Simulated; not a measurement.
# O2Pr, PBE with spin-orbit coupling: a self-consistent calculation at fixed positions

Program: an electronic-structure code (development build), plane waves with its own PAW datasets. The cell matches entry 1541458 of the Crystallography Open Database, at 1.011 times its volume per atom.

## Input

Lengths are in Å, energies in eV and positions fractional. Keys for the starting density, mixing and convergence are left out.

```yaml
crystal:
  lattice:
    - [0.0, 2.706962, 2.706962]
    - [2.706962, 0.0, 2.706962]
    - [2.706962, 2.706962, 0.0]
  atoms:
    - { symbol: O, position: [0.25, 0.25, 0.25] }
    - { symbol: O, position: [0.75, 0.75, 0.75] }
    - { symbol: Pr, position: [0.0, 0.0, 0.0], spin: 2, spin_axis: [0.09655, 0.6028, -0.79203] }
kpoints:
  mp_grid: { grid: [6, 6, 6], shift: [0.0, 0.0, 0.0] }
magnetization:
  noncollinear: true
  spin_orbit: true
scf:
  occupations: { method: fermi_dirac }
hamiltonian:
  pseudopotentials: { kind: paw_fr }
  xc: pbe
basis:
  ecutwfc: 420
```

## Result

- Free energy: -8080.7424 eV per cell, -2693.5808 eV per atom (its zero depends on the PAW datasets)
- Energy extrapolated to zero smearing: -8080.6687 eV per cell
- Valence electrons: 25
- k-points at the start of the run: 112
- Spin: spinor wavefunctions
- Total spin moment of the cell: about (0.0, 0.0, -0.9) μB

Electrons near each atom are the smooth valence density's integral over a sphere (radii in Å: O 0.95, Pr 1.40). The spheres may overlap, only waves up to 11 Å⁻¹ are summed, and the values aren't ionic charges. The spin moments are the program's own, under a smooth weight round each atom that overlaps its neighbours', so an atom can show some of a neighbour's spin and they needn't add up to the total.

| Atom | Electrons | Spin moment (x, y, z), μB |
|---|---|---|
| O 1 | 5.67 | 0.00, 0.00, 0.05 |
| O 2 | 5.67 | 0.00, 0.00, 0.05 |
| Pr 3 | 10.54 | 0.00, 0.00, -0.95 |

Long-wave Fourier components of the smooth valence density, as its integral over the cell times exp(-iG·r), in electrons:

| h k l | d, Å | Re | Im |
|---|---|---|---|
| 0 0 1 | 3.126 | 5.91 | 0.00 |
| 0 1 0 | 3.126 | 5.91 | 0.00 |
| 1 0 0 | 3.126 | 5.91 | 0.00 |
| 1 1 1 | 3.126 | 5.91 | 0.00 |
| 0 1 1 | 2.707 | -3.69 | 0.00 |
| 1 0 1 | 2.707 | -3.69 | 0.00 |
| 1 1 0 | 2.707 | -3.69 | 0.00 |
| 0 1 -1 | 1.914 | 7.67 | 0.00 |
| 1 0 -1 | 1.914 | 7.67 | 0.00 |
| 1 1 2 | 1.914 | 7.68 | 0.00 |
| 1 -1 0 | 1.914 | 7.68 | 0.00 |
| 1 2 1 | 1.914 | 7.67 | 0.00 |
| 2 1 1 | 1.914 | 7.67 | 0.00 |
| 1 1 -1 | 1.632 | 0.92 | 0.00 |

This state isn't known to be the ground state. An open f shell has many self-consistent states, and a run often ends in a higher one.
